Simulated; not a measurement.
# H3CaNi, HSE06: a self-consistent calculation at fixed positions

Program: an electronic-structure code (development build), plane waves with its own PAW datasets. The cell is strained, with displaced atoms. It was generated, and needn't be a real material.

## Input

Lengths are in Å, energies in eV and positions fractional. Keys for the starting density, mixing and convergence are left out.

```yaml
crystal:
  lattice:
    - [3.413737, -0.093623, 0.163695]
    - [-0.093623, 3.648144, 0.090276]
    - [0.163695, 0.090276, 3.636374]
  atoms:
    - { symbol: H, position: [0.518309, 0.991774, 0.947725] }
    - { symbol: H, position: [0.040808, 0.499793, 0.978015] }
    - { symbol: H, position: [0.980172, 0.031509, 0.513342] }
    - { symbol: Ca, position: [0.488744, 0.482011, 0.487864] }
    - { symbol: Ni, position: [0.049684, 0.952719, 0.071339], spin: 2.0 }
kpoints:
  mp_grid: { grid: [5, 5, 5], shift: [0, 0, 0] }
magnetization:
  spin_polarized: true
scf:
  occupations: { method: fermi_dirac }
hamiltonian:
  pseudopotentials: { kind: paw }
  xc: hse06
basis:
  ecutwfc: 420
```

## Result

- Free energy: -7704.6814 eV per cell, -1540.9363 eV per atom (its zero depends on the PAW datasets)
- Energy extrapolated to zero smearing: -7704.6753 eV per cell
- Valence electrons: 31
- k-points at the start of the run: 63
- Spin: collinear
- Total spin moment of the cell: about -0.7 μB

Electrons near each atom are the smooth valence density's integral over a sphere (radii in Å: H 0.66, Ca 1.40, Ni 1.38). The spheres may overlap, only waves up to 11 Å⁻¹ are summed, and the values aren't ionic charges. The spin moments are the program's own, from other spheres that don't overlap.

| Atom | Electrons | Spin moment, μB |
|---|---|---|
| H 1 | 0.68 | -0.01 |
| H 2 | 0.67 | -0.02 |
| H 3 | 0.67 | -0.02 |
| Ca 4 | 8.52 | -0.02 |
| Ni 5 | 17.97 | -0.48 |

Long-wave Fourier components of the smooth valence density, as its integral over the cell times exp(-iG·r), in electrons:

| h k l | d, Å | Re | Im |
|---|---|---|---|
| 0 1 0 | 3.640 | 8.52 | 3.52 |
| 0 0 1 | 3.621 | 7.62 | -6.55 |
| 1 0 0 | 3.399 | 8.31 | -4.94 |
| 0 1 1 | 2.639 | 16.9 | -0.68 |
| 1 0 1 | 2.604 | 13.4 | -8.30 |
| 1 -1 0 | 2.558 | 14.5 | -6.97 |
| 0 1 -1 | 2.501 | 13.1 | 8.60 |
| 1 1 0 | 2.417 | 16.0 | 0.79 |
| 1 0 -1 | 2.369 | 15.7 | 1.52 |
| 1 -1 1 | 2.123 | 0.00 | -9.89 |
| 1 1 1 | 2.113 | 4.61 | -5.92 |
| 1 -1 -1 | 2.056 | 5.60 | -1.08 |
| 1 1 -1 | 1.921 | 4.65 | 4.22 |
| 0 2 0 | 1.820 | 12.1 | 6.00 |

A later search on this cell and these settings reached a state 30 meV per atom lower, so the state above isn't the ground state.
